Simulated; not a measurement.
# Nb4I4, PBE: a self-consistent calculation at fixed positions

Program: an electronic-structure code (development build), plane waves with its own PAW datasets. The cell is a known structure type with other elements put in, at an estimated volume. It was generated, and needn't be a real material.

## Input

Lengths are in Å, energies in eV and positions fractional. Keys for the starting density, mixing and convergence are left out.

```yaml
crystal:
  lattice:
    - [2.15056176, 3.72488467, 0.0]
    - [6.45168729, -3.72488467, 0.0]
    - [0.0, 0.0, 6.88733186]
  atoms:
    - { symbol: Nb, position: [0.0, 0.66667, 0.0], spin: 1, spin_axis: [-0.475, -0.62943, -0.61497] }
    - { symbol: Nb, position: [0.5, 0.16667, 0.0], spin: 1, spin_axis: [0.3338, 0.0814, 0.93912] }
    - { symbol: Nb, position: [5.0e-06, 0.333335, 0.5], spin: 1, spin_axis: [-0.23503, -0.97037, -0.05602] }
    - { symbol: Nb, position: [0.500005, 0.833335, 0.5], spin: 1, spin_axis: [-0.40916, -0.88707, -0.21379] }
    - { symbol: I, position: [0.0, 0.66667, 0.382] }
    - { symbol: I, position: [0.5, 0.16667, 0.382] }
    - { symbol: I, position: [5.0e-06, 0.333335, 0.882] }
    - { symbol: I, position: [0.500005, 0.833335, 0.882] }
kpoints:
  mp_grid: { grid: [4, 3, 3], shift: [0.5, 0.0, 0.0] }
magnetization:
  noncollinear: true
  spin_orbit: false
scf:
  occupations: { method: fermi_dirac }
hamiltonian:
  pseudopotentials: { kind: paw }
  xc: pbe
basis:
  ecutwfc: 420
```

## Result

- Free energy: -48250.3656 eV per cell, -6031.2957 eV per atom (its zero depends on the PAW datasets)
- Energy extrapolated to zero smearing: -48250.1773 eV per cell
- Valence electrons: 120
- k-points at the start of the run: 18
- Spin: spinor wavefunctions
- Total spin moment of the cell: about (0.0, 0.0, 0.0) μB

Electrons near each atom are the smooth valence density's integral over a sphere (radii in Å: Nb 1.40, I 1.40). The spheres may overlap, only waves up to 11 Å⁻¹ are summed, and the values aren't ionic charges. The spin moments are the program's own, under a smooth weight round each atom that overlaps its neighbours', so an atom can show some of a neighbour's spin and they needn't add up to the total.

| Atom | Electrons | Spin moment (x, y, z), μB |
|---|---|---|
| Nb 1 | 11.56 | 0.14, 0.48, 0.11 |
| Nb 2 | 11.56 | 0.14, 0.48, 0.11 |
| Nb 3 | 11.56 | -0.14, -0.48, -0.11 |
| Nb 4 | 11.56 | -0.14, -0.48, -0.11 |
| I 5 | 15.42 | -0.01, -0.02, 0.00 |
| I 6 | 15.42 | -0.01, -0.02, 0.00 |
| I 7 | 15.42 | 0.01, 0.02, 0.00 |
| I 8 | 15.42 | 0.01, 0.02, 0.00 |

Long-wave Fourier components of the smooth valence density, as its integral over the cell times exp(-iG·r), in electrons:

| h k l | d, Å | Re | Im |
|---|---|---|---|
| 1 1 0 | 3.725 | -40.3 | 0.00 |
| 1 -1 0 | 3.725 | -40.3 | 0.00 |
| 0 2 0 | 3.725 | -40.3 | 0.00 |
| 0 0 2 | 3.444 | 35.3 | 44.6 |
| 1 1 1 | 3.276 | 25.3 | -1.69 |
| 1 1 -1 | 3.276 | -25.3 | -1.69 |
| 1 -1 1 | 3.276 | -25.3 | 1.69 |
| 1 -1 -1 | 3.276 | 25.3 | 1.69 |
| 0 2 1 | 3.276 | -25.3 | 1.72 |
| 0 2 -1 | 3.276 | 25.3 | 1.72 |
| 1 1 2 | 2.529 | -12.6 | -17.0 |
| 1 1 -2 | 2.529 | -12.6 | 17.0 |
| 1 -1 2 | 2.529 | -12.6 | -17.0 |
| 1 -1 -2 | 2.529 | -12.6 | 17.0 |

This state isn't known to be the ground state.
